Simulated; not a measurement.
# ZnSe2Ho3, a composed functional: a self-consistent calculation at fixed positions

Program: an electronic-structure code (development build), plane waves with its own PAW datasets. The system is an isolated atom, molecule or cluster in a periodic box.

## Input

Lengths are in Å, energies in eV and positions fractional. Keys for the starting density, mixing and convergence are left out.

```yaml
crystal:
  lattice:
    - [10.573208, 0.0, 0.0]
    - [0.0, 12.95271, 0.0]
    - [0.0, 0.0, 10.822308]
  atoms:
    - { symbol: Zn, position: [0.452673829, 0.509325675, 0.573542394] }
    - { symbol: Se, position: [0.387945928, 0.675564643, 0.607127036] }
    - { symbol: Ho, position: [0.414253033, 0.685888432, 0.359117257] }
    - { symbol: Se, position: [0.447399392, 0.478351388, 0.352269525] }
    - { symbol: Ho, position: [0.360568813, 0.29432984, 0.435524582] }
    - { symbol: Ho, position: [0.639431187, 0.70567016, 0.647730475] }
kpoints:
  mp_grid: { grid: [1, 1, 1], shift: [0.0, 0.0, 0.0] }
magnetization:
  spin_polarized: false
scf:
  occupations: { method: gaussian, width: 0.0217 }
hamiltonian:
  pseudopotentials: { kind: paw }
  xc: { exchange: r2scan, correlation: pbe }
basis:
  ecutwfc: 500
```

## Result

- Free energy: -48255.2759 eV per cell, -8042.5460 eV per atom (its zero depends on the PAW datasets)
- Energy extrapolated to zero smearing: -48255.2546 eV per cell
- Valence electrons: 107
- k-points at the start of the run: 1
- Spin: not polarised

Electrons near each atom are the smooth valence density's integral over a sphere (radii in Å: Zn 1.40, Se 1.40, Ho 1.40). The spheres may overlap, only waves up to 11 Å⁻¹ are summed, and the values aren't ionic charges.

| Atom | Electrons |
|---|---|
| Zn 1 | 11.25 |
| Se 2 | 15.24 |
| Ho 3 | 18.95 |
| Se 4 | 15.19 |
| Ho 5 | 18.83 |
| Ho 6 | 18.85 |

Long-wave Fourier components of the smooth valence density, as its integral over the cell times exp(-iG·r), in electrons:

| h k l | d, Å | Re | Im |
|---|---|---|---|
| 0 1 0 | 12.953 | -53.6 | 31.0 |
| 0 0 1 | 10.822 | -74.9 | -4.73 |
| 1 0 0 | 10.573 | -80.4 | -28.6 |
| 0 1 1 | 8.305 | 18.6 | -9.07 |
| 0 1 -1 | 8.305 | 56.4 | -22.0 |
| 1 1 0 | 8.191 | 32.7 | -7.63 |
| 1 -1 0 | 8.191 | 54.9 | 40.8 |
| 1 0 1 | 7.563 | 35.1 | 31.3 |
| 1 0 -1 | 7.563 | 77.2 | 17.2 |
| 1 1 1 | 6.531 | -4.23 | -12.5 |
| 1 1 -1 | 6.531 | -39.4 | 13.2 |
| 1 -1 1 | 6.531 | -42.6 | -26.3 |
| 1 -1 -1 | 6.531 | -36.2 | -25.1 |
| 0 2 0 | 6.476 | -27.5 | -22.3 |

This state isn't known to be the ground state.
